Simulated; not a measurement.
# V2Cl2O2, PBE: a self-consistent calculation at fixed positions

Program: an electronic-structure code (development build), plane waves with its own PAW datasets. The cell is strained, with displaced atoms. It was generated, and needn't be a real material.

## Input

Lengths are in Å, energies in eV and positions fractional. Keys for the starting density, mixing and convergence are left out.

```yaml
crystal:
  lattice:
    - [3.771875, -0.055516, 0.011848]
    - [-0.048466, 3.300938, -0.023814]
    - [0.024792, -0.057082, 8.012276]
  atoms:
    - { symbol: V, position: [0.026103, 0.479448, 0.126371] }
    - { symbol: V, position: [0.487294, 0.980292, 0.894362] }
    - { symbol: Cl, position: [0.9803, 0.047292, 0.32737] }
    - { symbol: Cl, position: [0.471966, 0.511051, 0.688614] }
    - { symbol: O, position: [0.989099, 0.008111, 0.937091] }
    - { symbol: O, position: [0.526161, 0.475255, 0.055372] }
kpoints:
  mp_grid: { grid: [5, 6, 3], shift: [0.5, 0.0, 0.5] }
magnetization:
  spin_polarized: false
scf:
  occupations: { method: fermi_dirac }
  lower_state_search: "off"
hamiltonian:
  pseudopotentials: { kind: paw }
  xc: pbe
basis:
  ecutwfc: 420
```

## Result

- Free energy: -9123.2499 eV per cell, -1520.5416 eV per atom (its zero depends on the PAW datasets)
- Energy extrapolated to zero smearing: -9123.1142 eV per cell
- Valence electrons: 52
- k-points at the start of the run: 46
- Spin: not polarised

Electrons near each atom are the smooth valence density's integral over a sphere (radii in Å: V 1.40, Cl 1.28, O 0.95). The spheres may overlap, only waves up to 11 Å⁻¹ are summed, and the values aren't ionic charges.

| Atom | Electrons |
|---|---|
| V 1 | 12.57 |
| V 2 | 12.79 |
| Cl 3 | 6.30 |
| Cl 4 | 6.28 |
| O 5 | 5.72 |
| O 6 | 5.74 |

Long-wave Fourier components of the smooth valence density, as its integral over the cell times exp(-iG·r), in electrons:

| h k l | d, Å | Re | Im |
|---|---|---|---|
| 0 0 1 | 8.011 | 23.2 | -0.62 |
| 0 0 2 | 4.006 | 3.54 | 0.66 |
| 1 0 0 | 3.771 | 0.02 | -1.38 |
| 1 0 1 | 3.419 | -0.59 | -16.2 |
| 1 0 -1 | 3.404 | -1.88 | 15.1 |
| 0 1 0 | 3.300 | -0.13 | -1.93 |
| 0 1 -1 | 3.066 | 3.20 | -8.33 |
| 0 1 1 | 3.036 | -2.31 | 7.46 |
| 1 0 2 | 2.754 | -2.91 | -4.25 |
| 1 0 -2 | 2.737 | -0.73 | 5.78 |
| 0 0 3 | 2.671 | 0.53 | 1.11 |
| 0 1 -2 | 2.565 | 3.43 | -23.7 |
| 0 1 2 | 2.529 | 0.80 | 23.2 |
| 1 -1 0 | 2.520 | -1.66 | 3.38 |

This state isn't known to be the ground state.
